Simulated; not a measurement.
# Cr3Al12, a composed functional: a self-consistent calculation at fixed positions

Program: an electronic-structure code (development build), plane waves with its own PAW datasets. The cell is disordered. It was generated, and needn't be a real material.

## Input

Lengths are in Å, energies in eV and positions fractional. Keys for the starting density, mixing and convergence are left out.

```yaml
crystal:
  lattice:
    - [6.645538, 0.296411, 0.163112]
    - [-0.75513, 6.865347, 0.558059]
    - [0.489277, 0.714762, 5.716013]
  atoms:
    - { symbol: Cr, position: [0.423422, 0.491742, 0.301007] }
    - { symbol: Cr, position: [0.635522, 0.934506, 0.477066] }
    - { symbol: Al, position: [0.400472, 0.880681, 0.14526] }
    - { symbol: Cr, position: [0.180787, 0.140166, 0.329923] }
    - { symbol: Al, position: [0.53422, 0.241861, 0.671754] }
    - { symbol: Al, position: [0.799792, 0.4078, 0.876379] }
    - { symbol: Al, position: [0.222416, 0.988116, 0.783935] }
    - { symbol: Al, position: [0.727417, 0.730057, 0.022381] }
    - { symbol: Al, position: [0.211017, 0.717175, 0.550181] }
    - { symbol: Al, position: [0.822504, 0.298446, 0.322483] }
    - { symbol: Al, position: [0.092873, 0.640004, 0.052516] }
    - { symbol: Al, position: [0.162881, 0.349953, 0.722009] }
    - { symbol: Al, position: [0.856386, 0.628653, 0.452595] }
    - { symbol: Al, position: [0.909185, 0.06318, 0.041509] }
    - { symbol: Al, position: [0.460962, 0.559028, 0.823206] }
kpoints:
  mp_grid: { grid: [3, 3, 3], shift: [0.0, 0.5, 0.5] }
magnetization:
  spin_polarized: false
scf:
  occupations: { method: fermi_dirac, width: 0.0616 }
  lower_state_search: "off"
hamiltonian:
  pseudopotentials: { kind: paw }
  xc: { exchange: rpbe, correlation: none }
basis:
  ecutwfc: 420
```

## Result

- Free energy: -16369.5260 eV per cell, -1091.3017 eV per atom (its zero depends on the PAW datasets)
- Energy extrapolated to zero smearing: -16369.4354 eV per cell
- Valence electrons: 78
- k-points at the start of the run: 14
- Spin: not polarised

Electrons near each atom are the smooth valence density's integral over a sphere (radii in Å: Cr 1.40, Al 1.40). The spheres may overlap, only waves up to 11 Å⁻¹ are summed, and the values aren't ionic charges.

| Atom | Electrons |
|---|---|
| Cr 1 | 13.21 |
| Cr 2 | 13.04 |
| Al 3 | 2.28 |
| Cr 4 | 13.05 |
| Al 5 | 2.31 |
| Al 6 | 2.44 |
| Al 7 | 2.40 |
| Al 8 | 2.32 |
| Al 9 | 2.38 |
| Al 10 | 2.28 |
| Al 11 | 2.20 |
| Al 12 | 2.31 |
| Al 13 | 2.24 |
| Al 14 | 2.23 |
| Al 15 | 2.32 |

Long-wave Fourier components of the smooth valence density, as its integral over the cell times exp(-iG·r), in electrons:

| h k l | d, Å | Re | Im |
|---|---|---|---|
| 0 1 0 | 6.773 | 3.54 | -3.47 |
| 1 0 0 | 6.585 | -12.0 | -7.44 |
| 0 0 1 | 5.625 | -18.4 | -20.3 |
| 1 -1 0 | 4.941 | 15.4 | 11.1 |
| 0 1 1 | 4.833 | -14.5 | 2.62 |
| 1 0 1 | 4.579 | -1.16 | 4.22 |
| 1 1 0 | 4.529 | -3.86 | -1.75 |
| 1 0 -1 | 4.028 | 18.0 | -5.61 |
| 1 1 1 | 3.990 | 6.32 | -5.95 |
| 0 1 -1 | 3.953 | -3.36 | -0.39 |
| 1 -1 -1 | 3.809 | -8.01 | 7.24 |
| 1 -1 1 | 3.623 | 0.67 | -24.4 |
| 0 2 0 | 3.387 | 13.9 | -1.97 |
| 2 0 0 | 3.293 | -3.56 | -8.18 |

This state isn't known to be the ground state.
